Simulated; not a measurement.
# Co2C2O6, RPBE: a self-consistent calculation at fixed positions

Program: an electronic-structure code (development build), plane waves with its own PAW datasets. The cell is a known structure type with other elements put in, at an estimated volume. It was generated, and needn't be a real material.

## Input

Lengths are in Å, energies in eV and positions fractional. Keys for the starting density, mixing and convergence are left out.

```yaml
crystal:
  lattice:
    - [4.36782931, 0.0, 0.0]
    - [-2.18391465, 3.78265268, 0.0]
    - [0.0, -2.52176542, 4.18948572]
  atoms:
    - { symbol: Co, position: [0.0, 0.0, 0.0] }
    - { symbol: Co, position: [0.5, 0.0, 0.5] }
    - { symbol: C, position: [0.25, 0.5, 0.75] }
    - { symbol: C, position: [0.75, 0.5, 0.25] }
    - { symbol: O, position: [0.5401, 0.5, 0.75] }
    - { symbol: O, position: [0.25, 0.7901, 0.75] }
    - { symbol: O, position: [0.9599, 0.2099, 0.75] }
    - { symbol: O, position: [0.4599, 0.5, 0.25] }
    - { symbol: O, position: [0.75, 0.2099, 0.25] }
    - { symbol: O, position: [0.0401, 0.7901, 0.25] }
kpoints:
  mp_grid: { grid: [5, 6, 4], shift: [0.0, 0.5, 0.0] }
magnetization:
  spin_polarized: false
scf:
  occupations: { method: fermi_dirac }
  lower_state_search: "off"
hamiltonian:
  pseudopotentials: { kind: paw }
  xc: rpbe
basis:
  ecutwfc: 420
```

## Result

- Free energy: -14173.0073 eV per cell, -1417.3007 eV per atom (its zero depends on the PAW datasets)
- Energy extrapolated to zero smearing: -14172.8864 eV per cell
- Valence electrons: 78
- k-points at the start of the run: 60
- Spin: not polarised

Electrons near each atom are the smooth valence density's integral over a sphere (radii in Å: Co 1.39, C 1.06, O 0.95). The spheres may overlap, only waves up to 11 Å⁻¹ are summed, and the values aren't ionic charges.

| Atom | Electrons |
|---|---|
| Co 1 | 18.33 |
| Co 2 | 18.33 |
| C 3 | 6.26 |
| C 4 | 6.26 |
| O 5 | 6.12 |
| O 6 | 6.12 |
| O 7 | 6.12 |
| O 8 | 6.12 |
| O 9 | 6.12 |
| O 10 | 6.12 |

Long-wave Fourier components of the smooth valence density, as its integral over the cell times exp(-iG·r), in electrons:

| h k l | d, Å | Re | Im |
|---|---|---|---|
| 1 0 -1 | 3.241 | 17.0 | 0.00 |
| 1 -1 1 | 3.241 | 17.0 | 0.00 |
| 0 1 0 | 3.241 | 17.0 | 0.00 |
| 0 1 -2 | 2.417 | 29.1 | 0.00 |
| 1 0 1 | 2.417 | 29.1 | 0.00 |
| 1 -1 -1 | 2.417 | 29.1 | 0.00 |
| 2 -1 0 | 2.184 | 14.0 | 0.00 |
| 1 1 -1 | 2.184 | 14.0 | 0.00 |
| 1 -2 1 | 2.184 | 14.0 | 0.00 |
| 0 0 2 | 2.095 | -1.84 | 0.00 |
| 2 -1 1 | 1.937 | -14.1 | 0.00 |
| 2 -1 -1 | 1.937 | 14.1 | 0.00 |
| 1 1 -2 | 1.937 | -14.1 | 0.00 |
| 1 1 0 | 1.937 | 14.1 | 0.00 |

This state isn't known to be the ground state.
